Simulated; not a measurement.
# F6CdSn, PBE: a self-consistent calculation at fixed positions

Program: an electronic-structure code (development build), plane waves with its own PAW datasets. The cell matches entry 1537438 of the Crystallography Open Database, at 0.987 times its volume per atom.

## Input

Lengths are in Å, energies in eV and positions fractional. Keys for the starting density, mixing and convergence are left out.

```yaml
crystal:
  lattice:
    - [5.346502, 0.0, 0.0]
    - [-2.673251, 4.63021, 0.0]
    - [0.0, -3.086804, 4.802224]
  atoms:
    - { symbol: F, position: [0.421, 0.23, 0.249] }
    - { symbol: F, position: [0.019, 0.44, 0.249] }
    - { symbol: F, position: [0.809, 0.828, 0.249] }
    - { symbol: F, position: [0.579, 0.77, 0.751] }
    - { symbol: F, position: [0.981, 0.56, 0.751] }
    - { symbol: F, position: [0.191, 0.172, 0.751] }
    - { symbol: Cd, position: [0.5, 0.0, 0.5] }
    - { symbol: Sn, position: [0.0, 0.0, 0.0] }
kpoints:
  mp_grid: { grid: [4, 5, 4], shift: [0.5, 0.5, 0.5] }
magnetization:
  spin_polarized: false
scf:
  occupations: { method: fermi_dirac }
  lower_state_search: "off"
hamiltonian:
  pseudopotentials: { kind: paw }
  xc: pbe
basis:
  ecutwfc: 420
```

## Result

- Free energy: -19130.2971 eV per cell, -2391.2871 eV per atom (its zero depends on the PAW datasets)
- Energy extrapolated to zero smearing: -19130.2971 eV per cell
- Valence electrons: 76
- k-points at the start of the run: 40
- Spin: not polarised

Electrons near each atom are the smooth valence density's integral over a sphere (radii in Å: F 0.96, Cd 1.40, Sn 1.40). The spheres may overlap, only waves up to 11 Å⁻¹ are summed, and the values aren't ionic charges.

| Atom | Electrons |
|---|---|
| F 1 | 6.67 |
| F 2 | 6.67 |
| F 3 | 6.67 |
| F 4 | 6.67 |
| F 5 | 6.67 |
| F 6 | 6.67 |
| Cd 7 | 18.27 |
| Sn 8 | 12.47 |

Long-wave Fourier components of the smooth valence density, as its integral over the cell times exp(-iG·r), in electrons:

| h k l | d, Å | Re | Im |
|---|---|---|---|
| 0 0 1 | 4.802 | -5.73 | 0.00 |
| 0 1 -1 | 4.408 | 0.11 | 0.00 |
| 1 0 0 | 4.408 | 0.11 | 0.00 |
| 1 -1 0 | 4.408 | 0.11 | 0.00 |
| 0 1 0 | 3.895 | 20.7 | 0.00 |
| 1 0 -1 | 3.895 | 20.7 | 0.00 |
| 1 -1 1 | 3.895 | 20.7 | 0.00 |
| 1 0 1 | 2.843 | 24.2 | 0.00 |
| 1 -1 -1 | 2.843 | 24.2 | 0.00 |
| 0 1 -2 | 2.843 | 24.2 | 0.00 |
| 2 -1 0 | 2.673 | 6.09 | 0.00 |
| 1 1 -1 | 2.673 | 6.09 | 0.00 |
| 1 -2 1 | 2.673 | 6.09 | 0.00 |
| 0 1 1 | 2.446 | -9.52 | 0.00 |

This state isn't known to be the ground state.
